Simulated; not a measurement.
# WSr2O6Co, revPBE0: a self-consistent calculation at fixed positions

Program: an electronic-structure code (development build), plane waves with its own PAW datasets. The cell is strained, with displaced atoms. It was generated, and needn't be a real material.

## Input

Lengths are in Å, energies in eV and positions fractional. Keys for the starting density, mixing and convergence are left out.

```yaml
crystal:
  lattice:
    - [-0.022669, 3.983126, 3.929497]
    - [4.012986, -0.035469, 3.942297]
    - [3.98626, 3.9692, -0.008743]
  atoms:
    - { symbol: W, position: [0.024352, 0.023261, 0.957769] }
    - { symbol: Sr, position: [0.265229, 0.28034, 0.193305] }
    - { symbol: Sr, position: [0.701179, 0.780786, 0.762819] }
    - { symbol: O, position: [0.737609, 0.28745, 0.233335] }
    - { symbol: O, position: [0.286102, 0.781557, 0.215498] }
    - { symbol: O, position: [0.270864, 0.7825, 0.73461] }
    - { symbol: O, position: [0.726968, 0.285591, 0.719829] }
    - { symbol: O, position: [0.272853, 0.26863, 0.709718] }
    - { symbol: O, position: [0.708402, 0.802309, 0.289545] }
    - { symbol: Co, position: [0.483692, 0.490753, 0.51647] }
kpoints:
  mp_grid: { grid: [2, 2, 2], shift: [0, 0, 0] }
magnetization:
  spin_polarized: false
scf:
  occupations: { method: fermi_dirac }
hamiltonian:
  pseudopotentials: { kind: paw }
  xc: revpbe0
basis:
  ecutwfc: 420
```

## Result

The hybrid ran on the mesh above. Its free energy and density were then corrected to a 4×4×4 mesh, by adding the change that a revPBE run showed between the two meshes.

- Free energy: -26031.0859 eV per cell, -2603.1086 eV per atom (its zero depends on the PAW datasets)
- Valence electrons: 87
- k-points at the start of the run: 8
- Spin: not polarised

Electrons near each atom are the smooth valence density's integral over a sphere (radii in Å: W 1.40, Sr 1.40, O 0.95, Co 1.39). The spheres may overlap, only waves up to 11 Å⁻¹ are summed, and the values aren't ionic charges.

| Atom | Electrons |
|---|---|
| W 1 | 12.67 |
| Sr 2 | 8.02 |
| Sr 3 | 8.08 |
| O 4 | 5.69 |
| O 5 | 5.71 |
| O 6 | 5.79 |
| O 7 | 5.76 |
| O 8 | 5.88 |
| O 9 | 5.65 |
| Co 10 | 17.85 |

Long-wave Fourier components of the smooth valence density, as its integral over the cell times exp(-iG·r), in electrons:

| h k l | d, Å | Re | Im |
|---|---|---|---|
| 0 1 0 | 4.626 | -3.72 | -2.49 |
| 1 0 0 | 4.606 | -12.6 | -3.11 |
| 0 0 1 | 4.585 | -4.36 | 4.37 |
| 1 1 1 | 4.572 | -3.85 | -1.55 |
| 0 1 1 | 4.011 | 20.7 | 0.12 |
| 1 0 1 | 3.994 | 21.6 | -2.26 |
| 1 1 0 | 3.940 | 20.2 | -2.80 |
| 1 -1 0 | 2.848 | 17.9 | 2.14 |
| 1 1 2 | 2.813 | 17.3 | 0.33 |
| 0 1 -1 | 2.812 | 17.7 | -0.69 |
| 1 2 1 | 2.812 | 19.3 | 3.11 |
| 1 0 -1 | 2.809 | 17.4 | -1.88 |
| 2 1 1 | 2.797 | 18.1 | 2.18 |
| 0 2 1 | 2.424 | -4.15 | -1.36 |

This state isn't known to be the ground state.
